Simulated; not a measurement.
# Ti3P4, PBE: a self-consistent calculation at fixed positions

Program: an electronic-structure code (development build), plane waves with its own PAW datasets. The cell is a crystal's, with a point defect. It was generated, and needn't be a real material.

## Input

Lengths are in Å, energies in eV and positions fractional. Keys for the starting density, mixing and convergence are left out.

```yaml
crystal:
  lattice:
    - [3.504415, 0.029802, -0.040379]
    - [-1.726398, 2.957838, -0.001384]
    - [-0.135055, -0.083318, 11.534716]
  atoms:
    - { symbol: Ti, position: [0.303384, 0.646491, 0.107139] }
    - { symbol: Ti, position: [0.697512, 0.342404, 0.594462] }
    - { symbol: Ti, position: [0.618635, 0.269479, 0.869584] }
    - { symbol: P, position: [0.032596, 0.013737, 0.003765] }
    - { symbol: P, position: [0.015018, 0.003654, 0.506719] }
    - { symbol: P, position: [0.631271, 0.340211, 0.263796] }
    - { symbol: P, position: [0.305831, 0.648389, 0.736571] }
kpoints:
  mp_grid: { grid: [6, 6, 2], shift: [0.5, 0.5, 0.5] }
magnetization:
  spin_polarized: false
scf:
  occupations: { method: fermi_dirac }
  lower_state_search: "off"
hamiltonian:
  pseudopotentials: { kind: paw }
  xc: pbe
basis:
  ecutwfc: 420
```

## Result

- Free energy: -10525.6293 eV per cell, -1503.6613 eV per atom (its zero depends on the PAW datasets)
- Energy extrapolated to zero smearing: -10525.5645 eV per cell
- Valence electrons: 56
- k-points at the start of the run: 36
- Spin: not polarised

Electrons near each atom are the smooth valence density's integral over a sphere (radii in Å: Ti 1.40, P 1.39). The spheres may overlap, only waves up to 11 Å⁻¹ are summed, and the values aren't ionic charges.

| Atom | Electrons |
|---|---|
| Ti 1 | 11.25 |
| Ti 2 | 11.49 |
| Ti 3 | 11.07 |
| P 4 | 5.12 |
| P 5 | 4.85 |
| P 6 | 4.10 |
| P 7 | 4.74 |

Long-wave Fourier components of the smooth valence density, as its integral over the cell times exp(-iG·r), in electrons:

| h k l | d, Å | Re | Im |
|---|---|---|---|
| 0 0 1 | 11.531 | 6.48 | 7.74 |
| 0 0 2 | 5.766 | 5.54 | -9.76 |
| 0 0 3 | 3.844 | -7.29 | 6.21 |
| 1 0 0 | 3.041 | -8.38 | 3.96 |
| 1 -1 0 | 2.996 | -10.6 | -6.08 |
| 0 1 0 | 2.972 | -7.65 | -7.68 |
| 1 0 -1 | 2.960 | 5.39 | -4.76 |
| 1 0 1 | 2.921 | -12.1 | -10.8 |
| 1 -1 -1 | 2.909 | -10.3 | 8.74 |
| 1 -1 1 | 2.891 | 5.99 | 1.76 |
| 0 1 -1 | 2.888 | -9.81 | 4.53 |
| 0 0 4 | 2.883 | -12.0 | -9.49 |
| 0 1 1 | 2.868 | 8.73 | 4.18 |
| 1 0 -2 | 2.720 | 8.41 | 1.65 |

This state isn't known to be the ground state.
